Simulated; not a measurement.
# Sr2Y2Zn2Te6, a composed functional: a self-consistent calculation at fixed positions

Program: an electronic-structure code (development build), plane waves with its own PAW datasets. The cell is a known structure type with other elements put in, at an estimated volume. It was generated, and needn't be a real material.

## Input

Lengths are in Å, energies in eV and positions fractional. Keys for the starting density, mixing and convergence are left out.

```yaml
crystal:
  lattice:
    - [4.205464, 0.0, 0.0]
    - [2.102732, -8.011081, 0.0]
    - [0.0, 0.0, -11.131287]
  atoms:
    - { symbol: Sr, position: [0.74432, 0.51136, 0.75] }
    - { symbol: Sr, position: [0.25568, 0.48864, 0.25] }
    - { symbol: "Y", position: [0.0, 0.0, 0.0] }
    - { symbol: "Y", position: [0.0, 0.0, 0.5] }
    - { symbol: Zn, position: [0.46003, 0.07994, 0.75] }
    - { symbol: Zn, position: [0.53997, 0.92006, 0.25] }
    - { symbol: Te, position: [0.37728, 0.24544, 0.94361] }
    - { symbol: Te, position: [0.62272, 0.75456, 0.44361] }
    - { symbol: Te, position: [0.62272, 0.75456, 0.05639] }
    - { symbol: Te, position: [0.37728, 0.24544, 0.55639] }
    - { symbol: Te, position: [0.0588, 0.8824, 0.75] }
    - { symbol: Te, position: [0.9412, 0.1176, 0.25] }
kpoints:
  mp_grid: { grid: [5, 3, 2], shift: [0.0, 0.0, 0.0] }
magnetization:
  spin_polarized: false
scf:
  occupations: { method: fermi_dirac }
  lower_state_search: "off"
hamiltonian:
  pseudopotentials: { kind: paw }
  xc: { exchange: rpw86, correlation: lyp }
basis:
  ecutwfc: 420
```

## Result

- Free energy: -63806.2552 eV per cell, -5317.1879 eV per atom (its zero depends on the PAW datasets)
- Energy extrapolated to zero smearing: -63806.1352 eV per cell
- Valence electrons: 162
- k-points at the start of the run: 16
- Spin: not polarised

Electrons near each atom are the smooth valence density's integral over a sphere (radii in Å: Sr 1.40, Y 1.40, Zn 1.40, Te 1.40). The spheres may overlap, only waves up to 11 Å⁻¹ are summed, and the values aren't ionic charges.

| Atom | Electrons |
|---|---|
| Sr 1 | 7.94 |
| Sr 2 | 7.94 |
| Y 3 | 9.02 |
| Y 4 | 9.02 |
| Zn 5 | 11.50 |
| Zn 6 | 11.50 |
| Te 7 | 14.33 |
| Te 8 | 14.33 |
| Te 9 | 14.33 |
| Te 10 | 14.33 |
| Te 11 | 14.37 |
| Te 12 | 14.37 |

Long-wave Fourier components of the smooth valence density, as its integral over the cell times exp(-iG·r), in electrons:

| h k l | d, Å | Re | Im |
|---|---|---|---|
| 0 1 0 | 8.011 | 45.2 | 0.00 |
| 0 1 1 | 6.502 | 9.99 | 0.00 |
| 0 1 -1 | 6.502 | -9.99 | 0.00 |
| 0 0 2 | 5.566 | -5.00 | 0.00 |
| 0 1 2 | 4.571 | -6.55 | 0.00 |
| 0 1 -2 | 4.571 | -6.55 | 0.00 |
| 1 0 0 | 4.068 | -17.0 | 0.00 |
| 1 1 0 | 4.068 | -17.0 | 0.00 |
| 0 2 0 | 4.005 | -8.36 | 0.00 |
| 1 0 1 | 3.821 | 12.4 | 0.00 |
| 1 0 -1 | 3.821 | -12.4 | 0.00 |
| 1 1 1 | 3.821 | -12.4 | 0.00 |
| 1 1 -1 | 3.821 | 12.4 | 0.00 |
| 0 2 1 | 3.769 | -4.05 | 0.00 |

This state isn't known to be the ground state.
